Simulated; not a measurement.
# CrI6Cs2Na, a composed functional: a self-consistent calculation at fixed positions

Program: an electronic-structure code (development build), plane waves with its own PAW datasets. The cell is a known structure type with other elements put in, at an estimated volume. It was generated, and needn't be a real material.

## Input

Lengths are in Å, energies in eV and positions fractional. Keys for the starting density, mixing and convergence are left out.

```yaml
crystal:
  lattice:
    - [0.0, 5.450466, 5.450466]
    - [5.450466, 0.0, 5.450466]
    - [5.450466, 5.450466, 0.0]
  atoms:
    - { symbol: Cr, position: [0.0, 0.0, 0.0] }
    - { symbol: I, position: [0.7707, 0.2293, 0.2293] }
    - { symbol: I, position: [0.2293, 0.7707, 0.2293] }
    - { symbol: I, position: [0.2293, 0.7707, 0.7707] }
    - { symbol: I, position: [0.7707, 0.2293, 0.7707] }
    - { symbol: I, position: [0.2293, 0.2293, 0.7707] }
    - { symbol: I, position: [0.7707, 0.7707, 0.2293] }
    - { symbol: Cs, position: [0.25, 0.25, 0.25] }
    - { symbol: Cs, position: [0.75, 0.75, 0.75] }
    - { symbol: Na, position: [0.5, 0.5, 0.5] }
kpoints:
  mp_grid: { grid: [2, 2, 2], shift: [0, 0, 0] }
magnetization:
  spin_polarized: false
scf:
  occupations: { method: fermi_dirac, width: 0.0229 }
hamiltonian:
  pseudopotentials: { kind: paw }
  xc:
    exchange: pbe
    correlation: pbe
    exx: [{ coeff: 0.266, omega: 1.193 }, { coeff: 0.065 }]
basis:
  ecutwfc: 420
```

## Result

The hybrid ran on the mesh above. Its free energy and density were then corrected to a 3×3×3 mesh, by adding the change that a PBE run showed between the two meshes.

- Free energy: -61320.8003 eV per cell, -6132.0800 eV per atom (its zero depends on the PAW datasets)
- Valence electrons: 143
- k-points at the start of the run: 3
- Spin: not polarised

Electrons near each atom are the smooth valence density's integral over a sphere (radii in Å: Cr 1.40, I 1.40, Cs 1.40, Na 1.40). The spheres may overlap, only waves up to 11 Å⁻¹ are summed, and the values aren't ionic charges.

| Atom | Electrons |
|---|---|
| Cr 1 | 13.87 |
| I 2 | 15.22 |
| I 3 | 15.22 |
| I 4 | 15.22 |
| I 5 | 15.22 |
| I 6 | 15.22 |
| I 7 | 15.22 |
| Cs 8 | 6.70 |
| Cs 9 | 6.70 |
| Na 10 | 8.35 |

Long-wave Fourier components of the smooth valence density, as its integral over the cell times exp(-iG·r), in electrons:

| h k l | d, Å | Re | Im |
|---|---|---|---|
| 0 0 1 | 6.294 | 16.0 | 0.00 |
| 0 1 0 | 6.294 | 16.0 | 0.00 |
| 1 0 0 | 6.294 | 16.0 | 0.00 |
| 1 1 1 | 6.294 | 16.0 | 0.00 |
| 0 1 1 | 5.450 | 37.1 | 0.00 |
| 1 0 1 | 5.450 | 37.1 | 0.00 |
| 1 1 0 | 5.450 | 37.1 | 0.00 |
| 0 1 -1 | 3.854 | 4.06 | 0.00 |
| 1 0 -1 | 3.854 | 4.06 | 0.00 |
| 1 1 2 | 3.854 | 4.06 | 0.00 |
| 1 2 1 | 3.854 | 4.06 | 0.00 |
| 1 -1 0 | 3.854 | 4.06 | 0.00 |
| 2 1 1 | 3.854 | 4.06 | 0.00 |
| 0 1 2 | 3.287 | 0.46 | 0.00 |

This state isn't known to be the ground state.
